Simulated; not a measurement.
# SnMnF6Cd3Y, a composed functional: a self-consistent calculation at fixed positions

Program: an electronic-structure code (development build), plane waves with its own PAW datasets. The cell is a stack of two films. It was generated, and needn't be a real material.

## Input

Lengths are in Å, energies in eV and positions fractional. Keys for the starting density, mixing and convergence are left out.

```yaml
crystal:
  lattice:
    - [5.253828, 0.02314, -0.020639]
    - [2.606871, -4.697201, -0.055531]
    - [-0.036793, 0.093068, 9.440673]
  atoms:
    - { symbol: Sn, position: [0.823781, 0.791467, 0.307115] }
    - { symbol: Mn, position: [0.456806, 0.512219, 0.05752] }
    - { symbol: F, position: [0.50799, 0.166179, 0.446913] }
    - { symbol: F, position: [0.114839, 0.730359, 0.445235] }
    - { symbol: F, position: [0.725204, 0.532995, 0.440107] }
    - { symbol: F, position: [0.060856, 0.437301, 0.1967] }
    - { symbol: F, position: [0.432944, 0.905579, 0.20969] }
    - { symbol: F, position: [0.850356, 0.098782, 0.186217] }
    - { symbol: Cd, position: [0.644248, 0.670992, 0.811142] }
    - { symbol: Cd, position: [0.010288, 0.978034, 0.599695] }
    - { symbol: "Y", position: [0.321365, 0.337911, 0.694232] }
    - { symbol: Cd, position: [0.987541, 0.01844, 0.906036] }
kpoints:
  mp_grid: { grid: [4, 4, 2], shift: [0.5, 0.0, 0.5] }
magnetization:
  spin_polarized: true
scf:
  occupations: { method: fermi_dirac }
hamiltonian:
  pseudopotentials: { kind: paw }
  xc: { exchange: { b88: 0.22, rpw86: 0.78 }, correlation: vwn5 }
basis:
  ecutwfc: 420
```

## Result

- Free energy: -43989.0626 eV per cell, -3665.7552 eV per atom (its zero depends on the PAW datasets)
- Energy extrapolated to zero smearing: -43988.9822 eV per cell
- Valence electrons: 142
- k-points at the start of the run: 16
- Spin: collinear
- Total spin moment of the cell: about 4.5 μB

Electrons near each atom are the smooth valence density's integral over a sphere (radii in Å: Sn 1.40, Mn 1.40, F 0.96, Cd 1.40, Y 1.40). The spheres may overlap, only waves up to 11 Å⁻¹ are summed, and the values aren't ionic charges. The spin moments are the program's own, from other spheres that don't overlap.

| Atom | Electrons | Spin moment, μB |
|---|---|---|
| Sn 1 | 12.50 | 0.00 |
| Mn 2 | 13.67 | 4.13 |
| F 3 | 6.67 | 0.00 |
| F 4 | 6.88 | 0.00 |
| F 5 | 6.67 | 0.00 |
| F 6 | 6.70 | 0.01 |
| F 7 | 6.68 | 0.02 |
| F 8 | 6.68 | 0.01 |
| Cd 9 | 18.77 | 0.00 |
| Cd 10 | 19.10 | 0.00 |
| Y 11 | 8.73 | -0.01 |
| Cd 12 | 18.69 | -0.01 |

Long-wave Fourier components of the smooth valence density, as its integral over the cell times exp(-iG·r), in electrons:

| h k l | d, Å | Re | Im |
|---|---|---|---|
| 0 0 1 | 9.439 | 0.31 | 5.08 |
| 0 0 2 | 4.720 | -5.48 | 6.00 |
| 0 1 0 | 4.708 | 12.2 | 19.2 |
| 1 0 0 | 4.605 | 13.4 | 15.2 |
| 1 1 0 | 4.571 | 23.4 | 1.74 |
| 0 1 -1 | 4.246 | -8.62 | -8.38 |
| 0 1 1 | 4.181 | -8.44 | 5.05 |
| 1 0 1 | 4.143 | -8.11 | 4.58 |
| 1 1 -1 | 4.141 | -0.37 | -28.9 |
| 1 0 -1 | 4.135 | -12.5 | -2.79 |
| 1 1 1 | 4.088 | 24.5 | 1.47 |
| 0 1 -2 | 3.366 | 18.6 | -8.80 |
| 1 1 -2 | 3.311 | 24.8 | 21.8 |
| 0 1 2 | 3.301 | -15.6 | -7.97 |

This state isn't known to be the ground state.
